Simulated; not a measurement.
# B2YCo3, r2SCAN +U: a self-consistent calculation at fixed positions

Program: an electronic-structure code (development build), plane waves with its own PAW datasets. The cell is a slab in vacuum. It was generated, and needn't be a real material.

## Input

Lengths are in Å, energies in eV and positions fractional. Keys for the starting density, mixing and convergence are left out.

```yaml
crystal:
  lattice:
    - [2.993698, 0.0, 0.0]
    - [0.350634, -5.197376, 0.0]
    - [0.0, 0.0, 19.82157918]
  atoms:
    - { symbol: B, position: [0.955686, 0.473807, 0.49871311] }
    - { symbol: B, position: [0.931273, 0.954983, 0.57117443] }
    - { symbol: "Y", position: [0.947754, 0.917411, 0.43988376] }
    - { symbol: Co, position: [0.558055, 0.63336, 0.53850597] }
    - { symbol: Co, position: [0.489331, 0.139839, 0.52800262] }
    - { symbol: Co, position: [0.488554, 0.356953, 0.42882557] }
kpoints:
  mp_grid: { grid: [6, 4, 1], shift: [0.0, 0.5, 0.0] }
magnetization:
  spin_polarized: false
scf:
  occupations: { method: fermi_dirac }
  lower_state_search: "off"
hamiltonian:
  pseudopotentials: { kind: paw }
  xc: r2scan
  hubbard: { projectors: atomic, sites: [{ species: Co, l: d, u_eff: 2.02 }] }
efield:
  axis: 3
  dipole_correction: true
  amplitude: 0.09
basis:
  ecutwfc: 500
```

## Result

- Free energy: -19558.2008 eV per cell, -3259.7001 eV per atom (its zero depends on the PAW datasets)
- Energy extrapolated to zero smearing: -19558.1362 eV per cell
- Valence electrons: 68
- k-points at the start of the run: 12
- Spin: not polarised

Electrons near each atom are the smooth valence density's integral over a sphere (radii in Å: B 1.15, Y 1.40, Co 1.39). The spheres may overlap, only waves up to 11 Å⁻¹ are summed, and the values aren't ionic charges.

| Atom | Electrons |
|---|---|
| B 1 | 3.54 |
| B 2 | 2.76 |
| Y 3 | 9.21 |
| Co 4 | 17.37 |
| Co 5 | 17.41 |
| Co 6 | 16.86 |

Eigenvalues of the Hubbard occupation matrices (for one spin):

- Co 4 3d: 0.76 0.83 0.85 0.90 0.92
- Co 5 3d: 0.80 0.81 0.84 0.89 0.91
- Co 6 3d: 0.68 0.84 0.88 0.90 0.92

Long-wave Fourier components of the smooth valence density, as its integral over the cell times exp(-iG·r), in electrons:

| h k l | d, Å | Re | Im |
|---|---|---|---|
| 0 0 1 | 19.822 | -63.8 | -3.00 |
| 0 0 2 | 9.911 | 52.3 | 4.28 |
| 0 0 3 | 6.607 | -36.3 | -2.82 |
| 0 1 0 | 5.197 | -2.92 | -8.17 |
| 0 1 1 | 5.027 | -2.08 | 9.17 |
| 0 1 -1 | 5.027 | 7.25 | 5.68 |
| 0 0 4 | 4.955 | 19.3 | -1.43 |
| 0 1 2 | 4.603 | 6.58 | -8.35 |
| 0 1 -2 | 4.603 | -9.82 | -2.45 |
| 0 1 3 | 4.085 | -9.73 | 5.92 |
| 0 1 -3 | 4.085 | 9.99 | -0.60 |
| 0 0 5 | 3.964 | -4.21 | 7.69 |
| 0 1 4 | 3.587 | 11.0 | -2.51 |
| 0 1 -4 | 3.587 | -7.71 | 2.69 |

This state isn't known to be the ground state.
